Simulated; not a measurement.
# Si2K6, a composed functional: a self-consistent calculation at fixed positions

Program: an electronic-structure code (development build), plane waves with its own PAW datasets. The cell is a known structure type with other elements put in, at an estimated volume. It was generated, and needn't be a real material.

## Input

Lengths are in Å, energies in eV and positions fractional. Keys for the starting density, mixing and convergence are left out.

```yaml
crystal:
  lattice:
    - [2.997086, 5.1911, 0.0]
    - [-2.997086, 5.1911, 0.0]
    - [0.0, 0.0, 10.607686]
  atoms:
    - { symbol: Si, position: [0.3333, 0.3334, 0.25] }
    - { symbol: Si, position: [0.6666, 0.6667, 0.75] }
    - { symbol: K, position: [0.0, 0.0, 0.25] }
    - { symbol: K, position: [0.0, 0.0, 0.75] }
    - { symbol: K, position: [0.3333, 0.3334, 0.583] }
    - { symbol: K, position: [0.6666, 0.6667, 0.083] }
    - { symbol: K, position: [0.3333, 0.3334, 0.917] }
    - { symbol: K, position: [0.6667, 0.6667, 0.417] }
kpoints:
  mp_grid: { grid: [4, 4, 2], shift: [0.0, 0.0, 0.0] }
magnetization:
  spin_polarized: false
scf:
  occupations: { method: fermi_dirac, width: 0.0368 }
  lower_state_search: "off"
hamiltonian:
  pseudopotentials: { kind: paw }
  xc:
    exchange: { pbe: { weight: 1.0, kappa: 0.732, mu: 0.1993 } }
    correlation: pbesol
basis:
  ecutwfc: 420
```

## Result

- Free energy: -10478.5643 eV per cell, -1309.8205 eV per atom (its zero depends on the PAW datasets)
- Energy extrapolated to zero smearing: -10478.5154 eV per cell
- Valence electrons: 62
- k-points at the start of the run: 20
- Spin: not polarised

Electrons near each atom are the smooth valence density's integral over a sphere (radii in Å: Si 1.40, K 1.40). The spheres may overlap, only waves up to 11 Å⁻¹ are summed, and the values aren't ionic charges.

| Atom | Electrons |
|---|---|
| Si 1 | 2.85 |
| Si 2 | 2.85 |
| K 3 | 7.84 |
| K 4 | 7.84 |
| K 5 | 7.83 |
| K 6 | 7.83 |
| K 7 | 7.83 |
| K 8 | 7.83 |

Long-wave Fourier components of the smooth valence density, as its integral over the cell times exp(-iG·r), in electrons:

| h k l | d, Å | Re | Im |
|---|---|---|---|
| 0 0 2 | 5.304 | -5.86 | 0.00 |
| 0 1 0 | 5.191 | -2.94 | 0.01 |
| 1 0 0 | 5.191 | -2.94 | 0.00 |
| 1 1 0 | 5.191 | -2.94 | 0.00 |
| 0 1 1 | 4.663 | 7.16 | 0.00 |
| 0 1 -1 | 4.663 | -7.16 | 0.00 |
| 1 0 1 | 4.663 | 7.15 | 0.00 |
| 1 0 -1 | 4.663 | -7.16 | 0.00 |
| 1 1 1 | 4.663 | -7.15 | 0.00 |
| 1 1 -1 | 4.663 | 7.16 | 0.00 |
| 0 1 2 | 3.710 | -16.1 | 0.00 |
| 0 1 -2 | 3.710 | -16.1 | 0.00 |
| 1 0 2 | 3.710 | -16.1 | 0.00 |
| 1 0 -2 | 3.710 | -16.1 | 0.00 |

This state isn't known to be the ground state.
